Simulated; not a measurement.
# NiNaH3Pt4Cl4, PBE: a self-consistent calculation at fixed positions

Program: an electronic-structure code (development build), plane waves with its own PAW datasets. The cell is a stack of two films. It was generated, and needn't be a real material.

## Input

Lengths are in Å, energies in eV and positions fractional. Keys for the starting density, mixing and convergence are left out.

```yaml
crystal:
  lattice:
    - [3.407921, 0.051593, -0.052904]
    - [-0.068267, -4.49867, 0.004095]
    - [-0.229805, -0.013443, 14.109914]
  atoms:
    - { symbol: Ni, position: [0.919761, 0.166644, 0.04339] }
    - { symbol: Na, position: [0.433524, 0.572751, 0.049612] }
    - { symbol: H, position: [0.944549, 0.868832, 0.148038] }
    - { symbol: H, position: [0.457054, 0.147511, 0.053666] }
    - { symbol: H, position: [0.863373, 0.339824, 0.148437] }
    - { symbol: Pt, position: [0.275783, 0.239796, 0.275191] }
    - { symbol: Pt, position: [0.239293, 0.224516, 0.442284] }
    - { symbol: Pt, position: [0.265415, 0.172084, 0.656643] }
    - { symbol: Pt, position: [0.219017, 0.22613, 0.838772] }
    - { symbol: Cl, position: [0.687835, 0.697853, 0.369431] }
    - { symbol: Cl, position: [0.794904, 0.714102, 0.554704] }
    - { symbol: Cl, position: [0.746475, 0.688005, 0.755503] }
    - { symbol: Cl, position: [0.725067, 0.724647, 0.941888] }
kpoints:
  mp_grid: { grid: [5, 4, 2], shift: [0.5, 0.5, 0.0] }
magnetization:
  spin_polarized: false
scf:
  occupations: { method: fermi_dirac }
  lower_state_search: "off"
hamiltonian:
  pseudopotentials: { kind: paw }
  xc: pbe
total_charge: -1
basis:
  ecutwfc: 420
```

## Result

- Free energy: -61763.5169 eV per cell, -4751.0398 eV per atom (its zero depends on the PAW datasets)
- Energy extrapolated to zero smearing: -61763.3166 eV per cell
- Valence electrons: 131
- k-points at the start of the run: 20
- Spin: not polarised

Electrons near each atom are the smooth valence density's integral over a sphere (radii in Å: Ni 1.38, Na 1.40, H 0.66, Pt 1.40, Cl 1.28). The spheres may overlap, only waves up to 11 Å⁻¹ are summed, and the values aren't ionic charges.

| Atom | Electrons |
|---|---|
| Ni 1 | 17.63 |
| Na 2 | 9.20 |
| H 3 | 0.52 |
| H 4 | 0.69 |
| H 5 | 0.59 |
| Pt 6 | 16.76 |
| Pt 7 | 16.77 |
| Pt 8 | 16.61 |
| Pt 9 | 16.68 |
| Cl 10 | 6.10 |
| Cl 11 | 6.08 |
| Cl 12 | 6.09 |
| Cl 13 | 6.35 |

Long-wave Fourier components of the smooth valence density, as its integral over the cell times exp(-iG·r), in electrons:

| h k l | d, Å | Re | Im |
|---|---|---|---|
| 0 0 1 | 14.105 | 3.49 | 3.12 |
| 0 0 2 | 7.052 | 7.42 | 6.26 |
| 0 0 3 | 4.702 | 17.3 | -14.1 |
| 0 1 0 | 4.497 | 8.02 | -45.9 |
| 0 1 1 | 4.286 | -5.91 | 4.86 |
| 0 1 -1 | 4.283 | 2.31 | -2.82 |
| 0 1 2 | 3.794 | 2.86 | 2.05 |
| 0 1 -2 | 3.790 | -4.00 | 10.3 |
| 0 0 4 | 3.526 | 4.46 | -16.7 |
| 1 0 0 | 3.405 | 5.52 | -27.2 |
| 1 0 -1 | 3.335 | 5.18 | 13.6 |
| 1 0 1 | 3.287 | 8.29 | 16.7 |
| 0 1 3 | 3.252 | -0.97 | -2.58 |
| 0 1 -3 | 3.248 | 8.36 | -3.58 |

This state isn't known to be the ground state.
